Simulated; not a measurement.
# BaP2Zn2Se, PBE: a self-consistent calculation at fixed positions

Program: an electronic-structure code (development build), plane waves with its own PAW datasets. The cell is a crystal's, with a point defect. It was generated, and needn't be a real material.

## Input

Lengths are in Å, energies in eV and positions fractional. Keys for the starting density, mixing and convergence are left out.

```yaml
crystal:
  lattice:
    - [0.014742, 4.358279, 0.028151]
    - [4.382122, 0.014742, 0.023185]
    - [2.160276, 2.140184, -7.073089]
  atoms:
    - { symbol: Ba, position: [0.975003, 0.980213, 0.999265] }
    - { symbol: P, position: [0.3326, 0.385816, 0.282314] }
    - { symbol: P, position: [0.655544, 0.639743, 0.752966] }
    - { symbol: Zn, position: [0.779528, 0.275371, 0.487892] }
    - { symbol: Zn, position: [0.292582, 0.739909, 0.519687] }
    - { symbol: Se, position: [0.592632, 0.440503, 0.995455] }
kpoints:
  mp_grid: { grid: [4, 4, 3], shift: [0.0, 0.0, 0.0] }
magnetization:
  spin_polarized: false
scf:
  occupations: { method: gaussian, width: 0.1834 }
  lower_state_search: "off"
hamiltonian:
  pseudopotentials: { kind: paw }
  xc: pbe
total_charge: 1
basis:
  ecutwfc: 420
```

## Result

- Free energy: -19573.4580 eV per cell, -3262.2430 eV per atom (its zero depends on the PAW datasets)
- Energy extrapolated to zero smearing: -19573.4339 eV per cell
- Valence electrons: 59
- k-points at the start of the run: 26
- Spin: not polarised

Electrons near each atom are the smooth valence density's integral over a sphere (radii in Å: Ba 1.40, P 1.39, Zn 1.40, Se 1.40). The spheres may overlap, only waves up to 11 Å⁻¹ are summed, and the values aren't ionic charges.

| Atom | Electrons |
|---|---|
| Ba 1 | 7.43 |
| P 2 | 4.56 |
| P 3 | 5.54 |
| Zn 4 | 10.96 |
| Zn 5 | 10.92 |
| Se 6 | 16.15 |

Long-wave Fourier components of the smooth valence density, as its integral over the cell times exp(-iG·r), in electrons:

| h k l | d, Å | Re | Im |
|---|---|---|---|
| 0 0 1 | 7.098 | -0.18 | 1.07 |
| 0 1 0 | 4.199 | -12.9 | -3.60 |
| 1 0 0 | 4.181 | -9.25 | 8.04 |
| 0 1 1 | 4.175 | -9.97 | -3.61 |
| 1 0 1 | 4.151 | -7.65 | 7.37 |
| 0 0 2 | 3.549 | 29.6 | 0.91 |
| 0 1 -1 | 3.232 | 0.05 | -3.38 |
| 1 0 -1 | 3.227 | -2.79 | 8.00 |
| 0 1 2 | 3.198 | -1.84 | -5.44 |
| 1 0 2 | 3.185 | -7.33 | 6.93 |
| 1 1 1 | 3.100 | 1.72 | 3.49 |
| 1 -1 0 | 3.080 | -3.09 | -5.57 |
| 1 1 0 | 2.859 | 28.3 | -5.79 |
| 1 -1 -1 | 2.827 | 23.9 | -11.5 |

This state isn't known to be the ground state.
